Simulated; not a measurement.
# Sm4O4Cl4, a composed functional: a self-consistent calculation at fixed positions

Program: an electronic-structure code (development build), plane waves with its own PAW datasets. The cell is strained, with displaced atoms. It was generated, and needn't be a real material.

## Input

Lengths are in Å, energies in eV and positions fractional. Keys for the starting density, mixing and convergence are left out.

```yaml
crystal:
  lattice:
    - [3.992691, -0.006241, -6.751561]
    - [-0.000521, 3.995395, 0.003389]
    - [4.002197, 0.005199, 6.757194]
  atoms:
    - { symbol: Sm, position: [0.428816, 0.514862, 0.596856] }
    - { symbol: Sm, position: [0.918461, 0.502704, 0.080712] }
    - { symbol: Sm, position: [0.32607, 0.991305, 0.150537] }
    - { symbol: Sm, position: [0.833866, 0.955508, 0.649175] }
    - { symbol: O, position: [0.974215, 0.022902, 0.994645] }
    - { symbol: O, position: [0.516639, 0.000293, 0.493655] }
    - { symbol: O, position: [0.241828, 0.47931, 0.237287] }
    - { symbol: O, position: [0.752452, 0.507078, 0.753902] }
    - { symbol: Cl, position: [0.202291, 0.529654, 0.806307] }
    - { symbol: Cl, position: [0.670855, 0.47794, 0.313335] }
    - { symbol: Cl, position: [0.07359, 0.998348, 0.429255] }
    - { symbol: Cl, position: [0.579704, 0.994798, 0.931162] }
kpoints:
  mp_grid: { grid: [3, 5, 3], shift: [0.5, 0.5, 0.0] }
magnetization:
  spin_polarized: false
scf:
  occupations: { method: methfessel_paxton, width: 0.02 }
  lower_state_search: "off"
hamiltonian:
  pseudopotentials: { kind: paw }
  xc: { exchange: { slater: 0.58, b88: 0.42 }, correlation: pbe }
basis:
  ecutwfc: 420
```

## Result

- Free energy: -38835.7285 eV per cell, -3236.3107 eV per atom (its zero depends on the PAW datasets)
- Energy extrapolated to zero smearing: -38835.7282 eV per cell
- Valence electrons: 116
- k-points at the start of the run: 23
- Spin: not polarised

Electrons near each atom are the smooth valence density's integral over a sphere (radii in Å: Sm 1.40, O 0.95, Cl 1.28). The spheres may overlap, only waves up to 11 Å⁻¹ are summed, and the values aren't ionic charges.

| Atom | Electrons |
|---|---|
| Sm 1 | 13.69 |
| Sm 2 | 13.86 |
| Sm 3 | 13.68 |
| Sm 4 | 13.77 |
| O 5 | 5.65 |
| O 6 | 5.64 |
| O 7 | 5.64 |
| O 8 | 5.67 |
| Cl 9 | 6.18 |
| Cl 10 | 6.18 |
| Cl 11 | 6.17 |
| Cl 12 | 6.19 |

Long-wave Fourier components of the smooth valence density, as its integral over the cell times exp(-iG·r), in electrons:

| h k l | d, Å | Re | Im |
|---|---|---|---|
| 0 0 1 | 6.885 | 1.02 | 1.11 |
| 1 0 0 | 6.876 | -0.49 | 1.76 |
| 1 0 -1 | 6.754 | 32.4 | -0.13 |
| 1 0 1 | 3.997 | -0.05 | -3.63 |
| 0 1 0 | 3.995 | -0.26 | 4.06 |
| 1 0 -2 | 3.926 | 3.04 | 3.39 |
| 2 0 -1 | 3.921 | 0.21 | 3.49 |
| 0 1 1 | 3.457 | -5.10 | -3.35 |
| 1 -1 0 | 3.456 | 2.02 | 0.42 |
| 0 1 -1 | 3.455 | 3.55 | -0.74 |
| 1 1 0 | 3.453 | -0.16 | 0.70 |
| 0 0 2 | 3.442 | 1.83 | -23.7 |
| 1 -1 -1 | 3.441 | -3.03 | -22.0 |
| 2 0 0 | 3.438 | -0.56 | 19.8 |

This state isn't known to be the ground state.
